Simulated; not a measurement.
# Sr2F2Bi2S4, a composed functional: a self-consistent calculation at fixed positions

Program: an electronic-structure code (development build), plane waves with its own PAW datasets. The cell matches entry 4336114 of the Crystallography Open Database, at 0.997 times its volume per atom.

## Input

Lengths are in Å, energies in eV and positions fractional. Keys for the starting density, mixing and convergence are left out.

```yaml
crystal:
  lattice:
    - [4.075057, 0.0, 0.0]
    - [0.0, 4.075057, 0.0]
    - [0.0, 0.0, 13.800645]
  atoms:
    - { symbol: Sr, position: [0.25, 0.25, 0.1025] }
    - { symbol: Sr, position: [0.75, 0.75, 0.8975] }
    - { symbol: F, position: [0.75, 0.25, 0.0] }
    - { symbol: F, position: [0.25, 0.75, 0.0] }
    - { symbol: Bi, position: [0.25, 0.25, 0.6286] }
    - { symbol: Bi, position: [0.75, 0.75, 0.3714] }
    - { symbol: S, position: [0.25, 0.25, 0.379] }
    - { symbol: S, position: [0.75, 0.75, 0.621] }
    - { symbol: S, position: [0.25, 0.25, 0.811] }
    - { symbol: S, position: [0.75, 0.75, 0.189] }
kpoints:
  mp_grid: { grid: [3, 3, 1], shift: [0, 0, 0] }
magnetization:
  spin_polarized: false
scf:
  occupations: { method: fermi_dirac }
hamiltonian:
  pseudopotentials: { kind: paw }
  xc:
    exchange: pbe
    correlation: pbe
    exx: [{ coeff: 0.231, omega: 0.558 }, { coeff: 0.083 }]
basis:
  ecutwfc: 420
```

## Result

The hybrid ran on the mesh above. Its free energy and density were then corrected to a 5×5×2 mesh, by adding the change that a PBE run showed between the two meshes.

- Free energy: -37129.6999 eV per cell, -3712.9700 eV per atom (its zero depends on the PAW datasets)
- Valence electrons: 88
- k-points at the start of the run: 3
- Spin: not polarised

Electrons near each atom are the smooth valence density's integral over a sphere (radii in Å: Sr 1.40, F 0.96, Bi 1.40, S 1.32). The spheres may overlap, only waves up to 11 Å⁻¹ are summed, and the values aren't ionic charges.

| Atom | Electrons |
|---|---|
| Sr 1 | 8.02 |
| Sr 2 | 8.02 |
| F 3 | 6.76 |
| F 4 | 6.76 |
| Bi 5 | 12.62 |
| Bi 6 | 12.62 |
| S 7 | 5.24 |
| S 8 | 5.24 |
| S 9 | 5.35 |
| S 10 | 5.35 |

Long-wave Fourier components of the smooth valence density, as its integral over the cell times exp(-iG·r), in electrons:

| h k l | d, Å | Re | Im |
|---|---|---|---|
| 0 0 1 | 13.801 | 5.17 | 0.00 |
| 0 0 2 | 6.900 | 9.89 | 0.00 |
| 0 0 3 | 4.600 | 21.9 | 0.00 |
| 0 1 1 | 3.908 | 8.85 | 0.00 |
| 0 1 -1 | 3.908 | -8.85 | 0.00 |
| 1 0 1 | 3.908 | 8.85 | 0.00 |
| 1 0 -1 | 3.908 | -8.85 | 0.00 |
| 0 1 2 | 3.509 | -17.3 | 0.00 |
| 0 1 -2 | 3.509 | 17.3 | 0.00 |
| 1 0 2 | 3.509 | -17.3 | 0.00 |
| 1 0 -2 | 3.509 | 17.3 | 0.00 |
| 0 0 4 | 3.450 | -21.0 | 0.00 |
| 0 1 3 | 3.050 | -4.81 | 0.00 |
| 0 1 -3 | 3.050 | 4.81 | 0.00 |

This state isn't known to be the ground state.
